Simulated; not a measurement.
# Br8PdHg2Rb2, a composed functional: a self-consistent calculation at fixed positions

Program: an electronic-structure code (development build), plane waves with its own PAW datasets. The cell is disordered. It was generated, and needn't be a real material.

## Input

Lengths are in Å, energies in eV and positions fractional. Keys for the starting density, mixing and convergence are left out.

```yaml
crystal:
  lattice:
    - [7.568565, -0.365927, 0.061921]
    - [0.377069, 6.880973, -0.470905]
    - [-0.754213, -0.274287, 7.968358]
  atoms:
    - { symbol: Br, position: [0.588491, 0.993916, 0.045201] }
    - { symbol: Br, position: [0.672248, 0.547765, 0.153305] }
    - { symbol: Pd, position: [0.404163, 0.297409, 0.260486] }
    - { symbol: Br, position: [0.03854, 0.592001, 0.275249] }
    - { symbol: Br, position: [0.879955, 0.746673, 0.96008] }
    - { symbol: Br, position: [0.927808, 0.326908, 0.89101] }
    - { symbol: Br, position: [0.671577, 0.014985, 0.409547] }
    - { symbol: Br, position: [0.827873, 0.383717, 0.449886] }
    - { symbol: Br, position: [0.227133, 0.566814, 0.994094] }
    - { symbol: Hg, position: [0.400936, 0.726612, 0.360097] }
    - { symbol: Hg, position: [0.18568, 0.966783, 0.114949] }
    - { symbol: Rb, position: [0.493228, 0.359373, 0.712724] }
    - { symbol: Rb, position: [0.099706, 0.926094, 0.646453] }
kpoints:
  mp_grid: { grid: [3, 3, 3], shift: [0.5, 0.5, 0.0] }
magnetization:
  spin_polarized: false
scf:
  occupations: { method: fermi_dirac }
  lower_state_search: "off"
hamiltonian:
  pseudopotentials: { kind: paw }
  xc:
    exchange: { pbe: { weight: 1.0, kappa: 0.623, mu: 0.1659 } }
    correlation: pbe
total_charge: 2
basis:
  ecutwfc: 420
```

## Result

- Free energy: -62861.8097 eV per cell, -4835.5238 eV per atom (its zero depends on the PAW datasets)
- Energy extrapolated to zero smearing: -62861.6246 eV per cell
- Valence electrons: 130
- k-points at the start of the run: 14
- Spin: not polarised

Electrons near each atom are the smooth valence density's integral over a sphere (radii in Å: Br 1.40, Pd 1.40, Hg 1.40, Rb 1.40). The spheres may overlap, only waves up to 11 Å⁻¹ are summed, and the values aren't ionic charges.

| Atom | Electrons |
|---|---|
| Br 1 | 5.83 |
| Br 2 | 5.87 |
| Pd 3 | 16.81 |
| Br 4 | 5.89 |
| Br 5 | 5.89 |
| Br 6 | 5.88 |
| Br 7 | 5.87 |
| Br 8 | 5.84 |
| Br 9 | 5.93 |
| Hg 10 | 18.40 |
| Hg 11 | 18.40 |
| Rb 12 | 7.42 |
| Rb 13 | 7.41 |

Long-wave Fourier components of the smooth valence density, as its integral over the cell times exp(-iG·r), in electrons:

| h k l | d, Å | Re | Im |
|---|---|---|---|
| 0 0 1 | 7.934 | 8.85 | -41.8 |
| 1 0 0 | 7.551 | -14.2 | -23.0 |
| 0 1 0 | 6.868 | 0.77 | 7.09 |
| 1 0 -1 | 5.715 | 32.9 | -25.2 |
| 0 1 -1 | 5.492 | -0.46 | 0.53 |
| 1 0 1 | 5.253 | -4.11 | 14.3 |
| 1 -1 0 | 5.089 | -1.64 | -17.8 |
| 1 1 0 | 5.072 | 17.0 | -2.53 |
| 0 1 1 | 4.938 | 14.2 | -0.46 |
| 1 1 -1 | 4.564 | -4.46 | -1.59 |
| 1 -1 1 | 4.328 | 3.49 | -11.9 |
| 1 -1 -1 | 4.240 | 8.91 | -15.4 |
| 1 1 1 | 4.033 | -12.0 | 0.58 |
| 0 0 2 | 3.967 | -9.20 | 1.62 |

This state isn't known to be the ground state.
